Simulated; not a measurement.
# LaO6N3, a composed functional: a self-consistent calculation at fixed positions

Program: an electronic-structure code (development build), plane waves with its own PAW datasets. The cell is strained, with displaced atoms. It was generated, and needn't be a real material.

## Input

Lengths are in Å, energies in eV and positions fractional. Keys for the starting density, mixing and convergence are left out.

```yaml
crystal:
  lattice:
    - [5.175229, 2.92539, 1.208337]
    - [-5.327449, 3.061323, 1.495235]
    - [0.041611, -5.997913, 1.376943]
  atoms:
    - { symbol: La, position: [0.313064, 0.327755, 0.30342] }
    - { symbol: O, position: [0.536124, 0.142402, 0.096704] }
    - { symbol: O, position: [0.12016, 0.509122, 0.115996] }
    - { symbol: O, position: [0.118521, 0.103824, 0.508122] }
    - { symbol: O, position: [0.595084, 0.865316, 0.859587] }
    - { symbol: O, position: [0.840622, 0.587403, 0.83124] }
    - { symbol: O, position: [0.860212, 0.862083, 0.626931] }
    - { symbol: "N", position: [0.433938, 0.893235, 0.88858] }
    - { symbol: "N", position: [0.902698, 0.431334, 0.897527] }
    - { symbol: "N", position: [0.848789, 0.852669, 0.364236] }
kpoints:
  mp_grid: { grid: [5, 5, 5], shift: [0.0, 0.5, 0.0] }
magnetization:
  spin_polarized: false
scf:
  occupations: { method: fermi_dirac }
  lower_state_search: "off"
hamiltonian:
  pseudopotentials: { kind: paw }
  xc: { exchange: r2scan, correlation: pbe }
basis:
  ecutwfc: 500
```

## Result

- Free energy: -10819.5524 eV per cell, -1081.9552 eV per atom (its zero depends on the PAW datasets)
- Energy extrapolated to zero smearing: -10819.5359 eV per cell
- Valence electrons: 62
- k-points at the start of the run: 63
- Spin: not polarised

Electrons near each atom are the smooth valence density's integral over a sphere (radii in Å: La 1.40, O 0.95, N 1.02). The spheres may overlap, only waves up to 11 Å⁻¹ are summed, and the values aren't ionic charges.

| Atom | Electrons |
|---|---|
| La 1 | 8.23 |
| O 2 | 6.32 |
| O 3 | 6.44 |
| O 4 | 6.21 |
| O 5 | 6.34 |
| O 6 | 5.87 |
| O 7 | 5.71 |
| N 8 | 7.06 |
| N 9 | 6.46 |
| N 10 | 5.76 |

Long-wave Fourier components of the smooth valence density, as its integral over the cell times exp(-iG·r), in electrons:

| h k l | d, Å | Re | Im |
|---|---|---|---|
| 0 1 -1 | 5.263 | 6.07 | -2.77 |
| 1 -1 0 | 5.244 | 5.00 | 0.65 |
| 1 0 -1 | 5.145 | 5.11 | 0.99 |
| 0 1 0 | 3.787 | 3.38 | 2.39 |
| 0 0 1 | 3.721 | 6.27 | 2.79 |
| 1 0 0 | 3.642 | 3.60 | 3.95 |
| 1 -1 -1 | 3.092 | -22.3 | 4.09 |
| 1 -2 1 | 3.055 | -9.76 | 1.57 |
| 1 1 -1 | 3.009 | -21.6 | 0.51 |
| 1 1 -2 | 2.996 | -10.1 | 1.87 |
| 2 -1 -1 | 2.986 | -7.76 | -1.97 |
| 1 -1 1 | 2.981 | -19.6 | -2.22 |
| 1 -2 0 | 2.704 | 11.0 | 1.12 |
| 0 2 -1 | 2.678 | 8.82 | -2.81 |

This state isn't known to be the ground state.
